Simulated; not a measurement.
# MoSn3, LDA: a self-consistent calculation at fixed positions

Program: an electronic-structure code (development build), plane waves with its own PAW datasets. The cell is a known structure type with other elements put in, then strained and with its atoms displaced. It was generated, and needn't be a real material.

## Input

Lengths are in Å, energies in eV and positions fractional. Keys for the starting density, mixing and convergence are left out.

```yaml
crystal:
  lattice:
    - [4.449463, 0.021339, 0.054611]
    - [0.021339, 4.365692, -0.001646]
    - [0.054611, -0.001646, 4.452587]
  atoms:
    - { symbol: Mo, position: [0.000885, 0.957576, 0.979604] }
    - { symbol: Sn, position: [0.022484, 0.474781, 0.552465] }
    - { symbol: Sn, position: [0.491661, 0.981325, 0.514011] }
    - { symbol: Sn, position: [0.481046, 0.50453, 0.996323] }
kpoints:
  mp_grid: { grid: [4, 4, 4], shift: [0.5, 0.5, 0.5] }
magnetization:
  spin_polarized: false
scf:
  occupations: { method: fermi_dirac }
  lower_state_search: "off"
hamiltonian:
  pseudopotentials: { kind: paw }
  xc: lda
basis:
  ecutwfc: 420
```

## Result

- Free energy: -22478.9468 eV per cell, -5619.7367 eV per atom (its zero depends on the PAW datasets)
- Energy extrapolated to zero smearing: -22478.8728 eV per cell
- Valence electrons: 56
- k-points at the start of the run: 32
- Spin: not polarised

Electrons near each atom are the smooth valence density's integral over a sphere (radii in Å: Mo 1.40, Sn 1.40). The spheres may overlap, only waves up to 11 Å⁻¹ are summed, and the values aren't ionic charges.

| Atom | Electrons |
|---|---|
| Mo 1 | 12.47 |
| Sn 2 | 12.38 |
| Sn 3 | 12.34 |
| Sn 4 | 12.36 |

Long-wave Fourier components of the smooth valence density, as its integral over the cell times exp(-iG·r), in electrons:

| h k l | d, Å | Re | Im |
|---|---|---|---|
| 0 0 1 | 4.452 | 0.41 | 6.00 |
| 1 0 0 | 4.448 | -0.12 | -3.38 |
| 0 1 0 | 4.365 | -0.42 | 2.64 |
| 1 0 1 | 3.186 | 0.54 | 3.42 |
| 1 1 0 | 3.131 | -0.61 | 1.29 |
| 0 1 -1 | 3.118 | -1.30 | 3.75 |
| 0 1 1 | 3.115 | -1.20 | 1.54 |
| 1 0 -1 | 3.109 | -0.41 | -2.36 |
| 1 -1 0 | 3.101 | -0.45 | 2.07 |
| 1 1 1 | 2.581 | 26.7 | 1.69 |
| 1 -1 1 | 2.566 | 25.8 | -4.92 |
| 1 1 -1 | 2.541 | 26.4 | 5.39 |
| 1 -1 -1 | 2.523 | 26.3 | -1.30 |
| 0 0 2 | 2.226 | 21.6 | -3.04 |

This state isn't known to be the ground state.
